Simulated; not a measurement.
# FeO3La, a composed functional: a self-consistent calculation at fixed positions

Program: an electronic-structure code (development build), plane waves with its own PAW datasets. The cell is strained, with displaced atoms. It was generated, and needn't be a real material.

## Input

Lengths are in Å, energies in eV and positions fractional. Keys for the starting density, mixing and convergence are left out.

```yaml
crystal:
  lattice:
    - [3.990046, 0.006683, 0.003038]
    - [0.006683, 3.999646, -0.003809]
    - [0.003038, -0.003809, 4.001635]
  atoms:
    - { symbol: Fe, position: [0.489325, 0.500271, 0.488067], spin: 4.0 }
    - { symbol: O, position: [0.496234, 0.507177, 0.998459] }
    - { symbol: O, position: [0.005231, 0.505575, 0.506862] }
    - { symbol: O, position: [0.491249, 0.997381, 0.492115] }
    - { symbol: La, position: [0.999293, 0.997141, 0.986658] }
kpoints:
  mp_grid: { grid: [5, 5, 5], shift: [0, 0, 0] }
magnetization:
  spin_polarized: true
scf:
  occupations: { method: fermi_dirac }
hamiltonian:
  pseudopotentials: { kind: paw }
  xc:
    exchange: pbe
    correlation: pbe
    exx: { coeff: 0.116, omega: 0.262 }
basis:
  ecutwfc: 420
```

## Result

- Free energy: -12438.1541 eV per cell, -2487.6308 eV per atom (its zero depends on the PAW datasets)
- Energy extrapolated to zero smearing: -12438.1377 eV per cell
- Valence electrons: 45
- k-points at the start of the run: 63
- Spin: collinear
- Total spin moment of the cell: about 4.8 μB

Electrons near each atom are the smooth valence density's integral over a sphere (radii in Å: Fe 1.40, O 0.95, La 1.40). The spheres may overlap, only waves up to 11 Å⁻¹ are summed, and the values aren't ionic charges. The spin moments are the program's own, from other spheres that don't overlap.

| Atom | Electrons | Spin moment, μB |
|---|---|---|
| Fe 1 | 16.02 | 3.80 |
| O 2 | 5.69 | 0.21 |
| O 3 | 5.70 | 0.21 |
| O 4 | 5.69 | 0.21 |
| La 5 | 7.98 | -0.01 |

Long-wave Fourier components of the smooth valence density, as the integral over the cell of the density times exp(-iG·r), in electrons:

| h k l | d, Å | Re | Im |
|---|---|---|---|
| 0 0 1 | 4.002 | -12.1 | -0.44 |
| 0 1 0 | 4.000 | -12.1 | 0.64 |
| 1 0 0 | 3.990 | -12.1 | -1.42 |
| 0 1 -1 | 2.832 | 10.0 | -0.65 |
| 1 1 0 | 2.829 | 10.0 | 0.68 |
| 1 0 1 | 2.828 | 9.88 | 2.50 |
| 0 1 1 | 2.826 | 9.96 | 0.69 |
| 1 0 -1 | 2.823 | 9.99 | -0.46 |
| 1 -1 0 | 2.820 | 9.96 | 0.81 |
| 1 1 -1 | 2.311 | 3.74 | -0.17 |
| 1 1 1 | 2.310 | 3.78 | -1.10 |
| 1 -1 1 | 2.308 | 3.80 | -0.75 |
| 1 -1 -1 | 2.303 | 3.69 | 0.18 |
| 0 0 2 | 2.001 | 18.7 | 1.58 |

This state isn't known to be the ground state. A hybrid can settle in a wrong state on a partly filled d or f shell, so these values are doubtful.
